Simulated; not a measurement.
# Y4Ge4Al4, PBE: a self-consistent calculation at fixed positions

Program: an electronic-structure code (development build), plane waves with its own PAW datasets. The cell is a slab in vacuum. It was generated, and needn't be a real material.

## Input

Lengths are in Å, energies in eV and positions fractional. Keys for the starting density, mixing and convergence are left out.

```yaml
crystal:
  lattice:
    - [5.632163, 0.0, 0.0]
    - [-0.060719, -8.389938, 0.0]
    - [0.0, 0.0, 20.61429079]
  atoms:
    - { symbol: "Y", position: [0.731663, 0.576636, 0.43569245] }
    - { symbol: "Y", position: [0.776053, 0.928456, 0.55205297] }
    - { symbol: "Y", position: [0.288653, 0.823801, 0.45175792] }
    - { symbol: "Y", position: [0.261021, 0.225172, 0.58132637] }
    - { symbol: Ge, position: [0.709702, 0.897178, 0.41233531] }
    - { symbol: Ge, position: [0.785621, 0.283229, 0.53755851] }
    - { symbol: Ge, position: [0.277063, 0.528875, 0.46557919] }
    - { symbol: Ge, position: [0.262328, 0.851644, 0.58766469] }
    - { symbol: Al, position: [0.019833, 0.18856, 0.43531234] }
    - { symbol: Al, position: [0.016238, 0.592939, 0.5572226] }
    - { symbol: Al, position: [0.514011, 0.192956, 0.44028575] }
    - { symbol: Al, position: [0.510686, 0.575517, 0.56105756] }
kpoints:
  mp_grid: { grid: [3, 2, 1], shift: [0.5, 0.5, 0.0] }
magnetization:
  spin_polarized: false
scf:
  occupations: { method: fermi_dirac }
  lower_state_search: "off"
hamiltonian:
  pseudopotentials: { kind: paw }
  xc: pbe
efield:
  axis: 3
  dipole_correction: true
basis:
  ecutwfc: 420
```

## Result

- Free energy: -34724.3311 eV per cell, -2893.6943 eV per atom (its zero depends on the PAW datasets)
- Energy extrapolated to zero smearing: -34724.2266 eV per cell
- Valence electrons: 112
- k-points at the start of the run: 3
- Spin: not polarised

Electrons near each atom are the smooth valence density's integral over a sphere (radii in Å: Y 1.40, Ge 1.40, Al 1.40). The spheres may overlap, only waves up to 11 Å⁻¹ are summed, and the values aren't ionic charges.

| Atom | Electrons |
|---|---|
| Y 1 | 9.00 |
| Y 2 | 8.86 |
| Y 3 | 9.11 |
| Y 4 | 8.78 |
| Ge 5 | 13.03 |
| Ge 6 | 13.02 |
| Ge 7 | 13.31 |
| Ge 8 | 12.97 |
| Al 9 | 1.87 |
| Al 10 | 2.11 |
| Al 11 | 1.91 |
| Al 12 | 2.11 |

Long-wave Fourier components of the smooth valence density, as its integral over the cell times exp(-iG·r), in electrons:

| h k l | d, Å | Re | Im |
|---|---|---|---|
| 0 0 1 | 20.614 | -101 | 1.42 |
| 0 0 2 | 10.307 | 72.8 | -2.03 |
| 0 1 0 | 8.390 | 6.36 | 14.0 |
| 0 1 1 | 7.771 | 3.06 | -7.72 |
| 0 1 -1 | 7.771 | -10.9 | -15.8 |
| 0 0 3 | 6.871 | -36.3 | 1.47 |
| 0 1 2 | 6.507 | -15.2 | -1.83 |
| 0 1 -2 | 6.507 | 10.5 | 13.6 |
| 1 0 0 | 5.632 | -5.76 | -0.52 |
| 1 0 1 | 5.433 | 14.4 | 3.48 |
| 1 0 -1 | 5.433 | -4.54 | -3.11 |
| 0 1 3 | 5.316 | 26.6 | 12.3 |
| 0 1 -3 | 5.316 | -6.86 | -9.04 |
| 0 0 4 | 5.154 | 2.37 | 0.06 |

This state isn't known to be the ground state.
